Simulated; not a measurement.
# Mo2As4, a composed functional: a self-consistent calculation at fixed positions

Program: an electronic-structure code (development build), plane waves with its own PAW datasets. The cell matches entry 1528382 of the Crystallography Open Database, at 1.034 times its volume per atom.

## Input

Lengths are in Å, energies in eV and positions fractional. Keys for the starting density, mixing and convergence are left out.

```yaml
crystal:
  lattice:
    - [0.0, 3.336487, 0.0]
    - [4.583625, -1.668243, 0.0]
    - [-0.758869, 1.668243, -6.801711]
  atoms:
    - { symbol: Mo, position: [0.8452, 0.3922, 0.7018], spin: -2.0 }
    - { symbol: Mo, position: [0.1548, 0.6078, 0.2982], spin: 2.0 }
    - { symbol: As, position: [0.1665, 0.2568, 0.9688] }
    - { symbol: As, position: [0.8785, 0.7432, 0.0312] }
    - { symbol: As, position: [0.5933, 0.8021, 0.6067] }
    - { symbol: As, position: [0.3979, 0.1979, 0.3933] }
kpoints:
  mp_grid: { grid: [4, 2, 2], shift: [0, 0, 0] }
magnetization:
  spin_polarized: true
scf:
  occupations: { method: fermi_dirac }
hamiltonian:
  pseudopotentials: { kind: paw }
  xc: { exchange: pbesol, correlation: pbesol, exx: { coeff: 0.216 } }
basis:
  ecutwfc: 420
```

## Result

The hybrid ran on the mesh above. Its free energy and density were then corrected to a 6×4×3 mesh, by adding the change that a PBEsol run showed between the two meshes.

- Free energy: -29126.3845 eV per cell, -4854.3974 eV per atom (its zero depends on the PAW datasets)
- Valence electrons: 88
- k-points at the start of the run: 12
- Spin: collinear
- Total spin moment of the cell: about -0.1 μB

Electrons near each atom are the smooth valence density's integral over a sphere (radii in Å: Mo 1.40, As 1.40). The spheres may overlap, only waves up to 11 Å⁻¹ are summed, and the values aren't ionic charges. The spin moments are the program's own, from other spheres that don't overlap.

| Atom | Electrons | Spin moment, μB |
|---|---|---|
| Mo 1 | 12.75 | -0.03 |
| Mo 2 | 12.75 | -0.03 |
| As 3 | 14.25 | -0.01 |
| As 4 | 14.25 | -0.01 |
| As 5 | 14.14 | -0.01 |
| As 6 | 14.14 | 0.00 |

Long-wave Fourier components of the smooth valence density, as the integral over the cell of the density times exp(-iG·r), in electrons:

| h k l | d, Å | Re | Im |
|---|---|---|---|
| 0 0 1 | 6.802 | -1.95 | 0.00 |
| 0 1 0 | 4.555 | -9.65 | 0.00 |
| 0 1 -1 | 3.995 | -4.84 | 0.00 |
| 0 1 1 | 3.605 | -0.27 | 0.00 |
| 0 0 2 | 3.401 | 10.5 | 0.00 |
| 1 0 0 | 3.079 | 4.74 | -2.23 |
| 1 -1 1 | 3.079 | 4.75 | -2.23 |
| 1 0 1 | 3.028 | 5.97 | -2.00 |
| 1 -1 0 | 3.028 | 5.97 | -2.00 |
| 0 1 -2 | 2.883 | -10.1 | 0.00 |
| 1 0 -1 | 2.625 | 34.6 | -0.65 |
| 1 -1 2 | 2.625 | 34.6 | -0.65 |
| 0 1 2 | 2.591 | 27.8 | 0.00 |
| 1 -1 -1 | 2.533 | 21.9 | -2.00 |

This state isn't known to be the ground state. The atoms' spin moments are those before the correction to the finer mesh.
